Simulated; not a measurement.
# C4O8, r2SCAN: a self-consistent calculation at fixed positions

Program: an electronic-structure code (development build), plane waves with its own PAW datasets. The cell is strained, with displaced atoms. It was generated, and needn't be a real material.

## Input

Lengths are in Å, energies in eV and positions fractional. Keys for the starting density, mixing and convergence are left out.

```yaml
crystal:
  lattice:
    - [5.65446407, -0.03191015, 0.0198673]
    - [-0.03191015, 5.65077126, -0.00724864]
    - [0.0198673, -0.00724864, 5.65431053]
  atoms:
    - { symbol: C, position: [0.99174975, 0.0007653, 0.00344501] }
    - { symbol: C, position: [0.50278071, 0.00059881, 0.49262614] }
    - { symbol: C, position: [0.5027898, 0.49252933, 0.9965571] }
    - { symbol: C, position: [0.99916159, 0.5006391, 0.49532334] }
    - { symbol: O, position: [0.10355756, 0.11205929, 0.10722194] }
    - { symbol: O, position: [0.39594171, 0.88955923, 0.60840498] }
    - { symbol: O, position: [0.61123403, 0.39798197, 0.89134623] }
    - { symbol: O, position: [0.89665695, 0.61487156, 0.38596648] }
    - { symbol: O, position: [0.88380756, 0.89144457, 0.88843391] }
    - { symbol: O, position: [0.60693463, 0.10953845, 0.39400341] }
    - { symbol: O, position: [0.3958838, 0.60787524, 0.10104256] }
    - { symbol: O, position: [0.10235808, 0.39330898, 0.61210246] }
kpoints:
  mp_grid: { grid: [3, 3, 3], shift: [0.0, 0.0, 0.0] }
magnetization:
  spin_polarized: false
scf:
  occupations: { method: tetrahedron }
  lower_state_search: "off"
hamiltonian:
  pseudopotentials: { kind: paw }
  xc: r2scan
basis:
  ecutwfc: 500
```

## Result

- Free energy: -5544.4492 eV per cell, -462.0374 eV per atom (its zero depends on the PAW datasets)
- Valence electrons: 64
- k-points at the start of the run: 14
- Spin: not polarised

Electrons near each atom are the smooth valence density's integral over a sphere (radii in Å: C 1.06, O 0.95). The spheres may overlap, only waves up to 11 Å⁻¹ are summed, and the values aren't ionic charges.

| Atom | Electrons |
|---|---|
| C 1 | 7.02 |
| C 2 | 7.35 |
| C 3 | 7.47 |
| C 4 | 7.01 |
| O 5 | 6.25 |
| O 6 | 6.23 |
| O 7 | 6.39 |
| O 8 | 6.24 |
| O 9 | 6.22 |
| O 10 | 6.38 |
| O 11 | 6.26 |
| O 12 | 6.23 |

Long-wave Fourier components of the smooth valence density, as its integral over the cell times exp(-iG·r), in electrons:

| h k l | d, Å | Re | Im |
|---|---|---|---|
| 0 0 1 | 5.654 | 0.28 | 0.14 |
| 1 0 0 | 5.654 | -0.01 | 0.89 |
| 0 1 0 | 5.651 | -0.20 | 0.21 |
| 1 -1 0 | 4.019 | 0.02 | 0.60 |
| 1 0 1 | 4.012 | -0.23 | -0.04 |
| 0 1 -1 | 4.002 | -0.46 | 0.09 |
| 0 1 1 | 3.992 | -0.65 | -0.40 |
| 1 0 -1 | 3.984 | 0.00 | 0.60 |
| 1 1 0 | 3.974 | -0.26 | 0.09 |
| 1 -1 1 | 3.287 | 26.2 | 0.46 |
| 1 -1 -1 | 3.266 | 27.1 | 0.36 |
| 1 1 1 | 3.256 | 26.4 | -0.26 |
| 1 1 -1 | 3.247 | 25.8 | -0.58 |
| 0 0 2 | 2.827 | 14.7 | 0.43 |

This state isn't known to be the ground state.
